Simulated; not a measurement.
# Rh2B2Ba, r2SCAN: a self-consistent calculation at fixed positions

Program: an electronic-structure code (development build), plane waves with its own PAW datasets. The cell is a known structure type with other elements put in, at an estimated volume. It was generated, and needn't be a real material.

## Input

Lengths are in Å, energies in eV and positions fractional. Keys for the starting density, mixing and convergence are left out.

```yaml
crystal:
  lattice:
    - [0.0, 3.931, 0.0]
    - [3.931, 0.0, 0.0]
    - [1.9655, 1.9655, -5.697703]
  atoms:
    - { symbol: Rh, position: [0.75, 0.25, 0.5] }
    - { symbol: Rh, position: [0.25, 0.75, 0.5] }
    - { symbol: B, position: [0.375, 0.375, 0.25] }
    - { symbol: B, position: [0.625, 0.625, 0.75] }
    - { symbol: Ba, position: [0.0, 0.0, 0.0] }
kpoints:
  mp_grid: { grid: [5, 5, 3], shift: [0.5, 0.5, 0.0] }
magnetization:
  spin_polarized: false
scf:
  occupations: { method: fermi_dirac }
  lower_state_search: "off"
hamiltonian:
  pseudopotentials: { kind: paw }
  xc: r2scan
basis:
  ecutwfc: 500
```

## Result

- Free energy: -19107.7066 eV per cell, -3821.5413 eV per atom (its zero depends on the PAW datasets)
- Energy extrapolated to zero smearing: -19107.6477 eV per cell
- Valence electrons: 50
- k-points at the start of the run: 24
- Spin: not polarised

Electrons near each atom are the smooth valence density's integral over a sphere (radii in Å: Rh 1.40, B 1.15, Ba 1.40). The spheres may overlap, only waves up to 11 Å⁻¹ are summed, and the values aren't ionic charges.

| Atom | Electrons |
|---|---|
| Rh 1 | 16.19 |
| Rh 2 | 16.19 |
| B 3 | 2.39 |
| B 4 | 2.39 |
| Ba 5 | 7.43 |

Long-wave Fourier components of the smooth valence density, as its integral over the cell times exp(-iG·r), in electrons:

| h k l | d, Å | Re | Im |
|---|---|---|---|
| 0 0 1 | 5.698 | -22.5 | 0.00 |
| 0 1 0 | 3.716 | 2.27 | 0.00 |
| 0 1 1 | 3.716 | 2.27 | 0.00 |
| 1 0 0 | 3.716 | 2.27 | 0.00 |
| 1 0 1 | 3.716 | 2.27 | 0.00 |
| 0 0 2 | 2.849 | 21.0 | 0.00 |
| 1 1 1 | 2.780 | -14.8 | 0.00 |
| 1 -1 0 | 2.780 | -14.8 | 0.00 |
| 0 1 2 | 2.732 | 4.32 | 0.00 |
| 0 1 -1 | 2.732 | 4.31 | 0.00 |
| 1 0 2 | 2.732 | 4.32 | 0.00 |
| 1 0 -1 | 2.732 | 4.31 | 0.00 |
| 1 1 0 | 2.498 | 20.2 | 0.00 |
| 1 1 2 | 2.498 | 20.2 | 0.00 |

This state isn't known to be the ground state.
